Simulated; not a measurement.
# La2Cu2N2S2, ωPBEh: a self-consistent calculation at fixed positions

Program: an electronic-structure code (development build), plane waves with its own PAW datasets. The cell is a known structure type with other elements put in, at an estimated volume. It was generated, and needn't be a real material.

## Input

Lengths are in Å, energies in eV and positions fractional. Keys for the starting density, mixing and convergence are left out.

```yaml
crystal:
  lattice:
    - [3.970413, 0.0, 0.0]
    - [0.0, 3.970413, 0.0]
    - [0.0, 0.0, 8.537463]
  atoms:
    - { symbol: La, position: [0.25, 0.25, 0.1444] }
    - { symbol: La, position: [0.75, 0.75, 0.8556] }
    - { symbol: Cu, position: [0.25, 0.75, 0.5] }
    - { symbol: Cu, position: [0.75, 0.25, 0.5] }
    - { symbol: "N", position: [0.25, 0.75, 0.0] }
    - { symbol: "N", position: [0.75, 0.25, 0.0] }
    - { symbol: S, position: [0.25, 0.25, 0.666] }
    - { symbol: S, position: [0.75, 0.75, 0.334] }
kpoints:
  mp_grid: { grid: [3, 3, 1], shift: [0, 0, 0] }
magnetization:
  spin_polarized: false
scf:
  occupations: { method: fermi_dirac }
hamiltonian:
  pseudopotentials: { kind: paw }
  xc: wpbeh
basis:
  ecutwfc: 420
```

## Result

The hybrid ran on the mesh above. Its free energy and density were then corrected to a 5×5×2 mesh, by adding the change that a PBE run showed between the two meshes.

- Free energy: -28329.5139 eV per cell, -3541.1892 eV per atom (its zero depends on the PAW datasets)
- Valence electrons: 82
- k-points at the start of the run: 3
- Spin: not polarised

Electrons near each atom are the smooth valence density's integral over a sphere (radii in Å: La 1.40, Cu 1.40, N 1.02, S 1.32). The spheres may overlap, only waves up to 11 Å⁻¹ are summed, and the values aren't ionic charges.

| Atom | Electrons |
|---|---|
| La 1 | 8.43 |
| La 2 | 8.43 |
| Cu 3 | 18.55 |
| Cu 4 | 18.55 |
| N 5 | 4.83 |
| N 6 | 4.83 |
| S 7 | 5.42 |
| S 8 | 5.42 |

Long-wave Fourier components of the smooth valence density, as its integral over the cell times exp(-iG·r), in electrons:

| h k l | d, Å | Re | Im |
|---|---|---|---|
| 0 0 1 | 8.537 | -20.6 | 0.00 |
| 0 0 2 | 4.269 | 34.5 | 0.00 |
| 0 1 1 | 3.600 | -2.36 | 0.00 |
| 0 1 -1 | 3.600 | 2.36 | 0.00 |
| 1 0 1 | 3.600 | -2.36 | 0.00 |
| 1 0 -1 | 3.600 | 2.36 | 0.00 |
| 0 1 2 | 2.907 | -11.7 | 0.00 |
| 0 1 -2 | 2.907 | 11.7 | 0.00 |
| 1 0 2 | 2.907 | -11.7 | 0.00 |
| 1 0 -2 | 2.907 | 11.7 | 0.00 |
| 0 0 3 | 2.846 | -23.9 | 0.00 |
| 1 1 0 | 2.808 | 23.1 | 0.00 |
| 1 -1 0 | 2.808 | -23.1 | 0.00 |
| 1 1 1 | 2.667 | -23.2 | 0.00 |

This state isn't known to be the ground state.
